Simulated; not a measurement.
# TiS2Li, r2SCAN: a self-consistent calculation at fixed positions

Program: an electronic-structure code (development build), plane waves with its own PAW datasets. The cell is strained, with displaced atoms. It was generated, and needn't be a real material.

## Input

Lengths are in Å, energies in eV and positions fractional. Keys for the starting density, mixing and convergence are left out.

```yaml
crystal:
  lattice:
    - [1.791545, 3.025003, -0.064873]
    - [-1.711202, 2.978617, -0.00146]
    - [-0.113442, -0.068511, 6.286629]
  atoms:
    - { symbol: Ti, position: [0.031183, 0.986193, 0.009687] }
    - { symbol: S, position: [0.345455, 0.32366, 0.231741] }
    - { symbol: S, position: [0.638079, 0.659423, 0.765902] }
    - { symbol: Li, position: [0.95048, 0.016885, 0.50077] }
kpoints:
  mp_grid: { grid: [6, 6, 3], shift: [0.5, 0.5, 0.5] }
magnetization:
  spin_polarized: false
scf:
  occupations: { method: fermi_dirac, width: 0.1227 }
  lower_state_search: "off"
hamiltonian:
  pseudopotentials: { kind: paw }
  xc: r2scan
basis:
  ecutwfc: 500
```

## Result

- Free energy: -4527.5672 eV per cell, -1131.8918 eV per atom (its zero depends on the PAW datasets)
- Energy extrapolated to zero smearing: -4527.5141 eV per cell
- Valence electrons: 27
- k-points at the start of the run: 54
- Spin: not polarised

Electrons near each atom are the smooth valence density's integral over a sphere (radii in Å: Ti 1.40, S 1.32, Li 1.40). The spheres may overlap, only waves up to 11 Å⁻¹ are summed, and the values aren't ionic charges.

| Atom | Electrons |
|---|---|
| Ti 1 | 10.95 |
| S 2 | 5.52 |
| S 3 | 5.44 |
| Li 4 | 2.72 |

Long-wave Fourier components of the smooth valence density, as the integral over the cell of the density times exp(-iG·r), in electrons:

| h k l | d, Å | Re | Im |
|---|---|---|---|
| 0 0 1 | 6.282 | 8.92 | -0.59 |
| 0 0 2 | 3.141 | 3.62 | -1.02 |
| 1 0 0 | 3.058 | 5.63 | -1.05 |
| 1 1 0 | 3.001 | 6.93 | -0.64 |
| 0 1 0 | 2.990 | 6.41 | 0.28 |
| 1 0 -1 | 2.796 | 8.49 | -1.35 |
| 1 1 -1 | 2.730 | 0.74 | -1.13 |
| 0 1 1 | 2.721 | 0.89 | 0.13 |
| 1 0 1 | 2.705 | 1.04 | -2.47 |
| 1 1 1 | 2.686 | 8.49 | -1.06 |
| 0 1 -1 | 2.679 | 8.21 | 1.31 |
| 1 0 -2 | 2.239 | 8.93 | 0.20 |
| 1 1 -2 | 2.193 | 7.28 | 0.41 |
| 0 1 2 | 2.188 | 7.53 | -0.31 |

This state isn't known to be the ground state.
